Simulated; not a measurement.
# Cu2I4S8, LDA: a self-consistent calculation at fixed positions

Program: an electronic-structure code (development build), plane waves with its own PAW datasets. The cell is a known structure type with other elements put in, then strained and with its atoms displaced. It was generated, and needn't be a real material.

## Input

Lengths are in Å, energies in eV and positions fractional. Keys for the starting density, mixing and convergence are left out.

```yaml
crystal:
  lattice:
    - [-0.140829, 5.606853, 5.411468]
    - [5.341748, -0.053617, 5.324255]
    - [5.379055, 5.556948, -0.090924]
  atoms:
    - { symbol: Cu, position: [0.017487, 0.013359, 0.986029] }
    - { symbol: Cu, position: [0.248634, 0.256874, 0.240072] }
    - { symbol: I, position: [0.615218, 0.641633, 0.617404] }
    - { symbol: I, position: [0.119164, 0.619953, 0.633514] }
    - { symbol: I, position: [0.616832, 0.623732, 0.131454] }
    - { symbol: I, position: [0.634011, 0.116799, 0.619909] }
    - { symbol: S, position: [0.36449, 0.408287, 0.376078] }
    - { symbol: S, position: [0.385634, 0.868296, 0.88045] }
    - { symbol: S, position: [0.395565, 0.39192, 0.835823] }
    - { symbol: S, position: [0.861775, 0.390176, 0.877687] }
    - { symbol: S, position: [0.85106, 0.361401, 0.402162] }
    - { symbol: S, position: [0.863073, 0.849015, 0.863296] }
    - { symbol: S, position: [0.382756, 0.845396, 0.389218] }
    - { symbol: S, position: [0.859569, 0.865034, 0.409004] }
kpoints:
  mp_grid: { grid: [3, 3, 3], shift: [0.5, 0.5, 0.0] }
magnetization:
  spin_polarized: false
scf:
  occupations: { method: fermi_dirac, width: 0.0148 }
  lower_state_search: "off"
hamiltonian:
  pseudopotentials: { kind: paw }
  xc: lda
total_charge: 2
basis:
  ecutwfc: 420
```

## Result

- Free energy: -49496.2700 eV per cell, -3535.4479 eV per atom (its zero depends on the PAW datasets)
- Energy extrapolated to zero smearing: -49496.2667 eV per cell
- Valence electrons: 152
- k-points at the start of the run: 14
- Spin: not polarised

Electrons near each atom are the smooth valence density's integral over a sphere (radii in Å: Cu 1.40, I 1.40, S 1.32). The spheres may overlap, only waves up to 11 Å⁻¹ are summed, and the values aren't ionic charges.

| Atom | Electrons |
|---|---|
| Cu 1 | 18.15 |
| Cu 2 | 18.07 |
| I 3 | 14.94 |
| I 4 | 14.96 |
| I 5 | 14.94 |
| I 6 | 14.94 |
| S 7 | 5.19 |
| S 8 | 5.15 |
| S 9 | 5.17 |
| S 10 | 5.13 |
| S 11 | 5.14 |
| S 12 | 5.20 |
| S 13 | 5.16 |
| S 14 | 5.19 |

Long-wave Fourier components of the smooth valence density, as its integral over the cell times exp(-iG·r), in electrons:

| h k l | d, Å | Re | Im |
|---|---|---|---|
| 1 0 0 | 6.438 | -5.25 | 2.86 |
| 0 0 1 | 6.362 | -5.20 | 6.54 |
| 0 1 0 | 6.299 | -5.29 | 5.32 |
| 1 1 1 | 6.219 | -5.31 | -8.03 |
| 1 0 1 | 5.608 | 0.11 | -1.52 |
| 0 1 1 | 5.428 | -1.67 | -0.34 |
| 1 1 0 | 5.411 | 0.49 | -2.92 |
| 1 -1 0 | 3.937 | 32.0 | 5.24 |
| 1 0 -1 | 3.897 | 32.3 | -7.13 |
| 0 1 -1 | 3.896 | 31.7 | -5.68 |
| 2 1 1 | 3.892 | 31.9 | -5.26 |
| 1 1 2 | 3.864 | 32.3 | -0.75 |
| 1 2 1 | 3.771 | 32.1 | -2.73 |
| 2 0 1 | 3.388 | 28.6 | 28.5 |

This state isn't known to be the ground state.
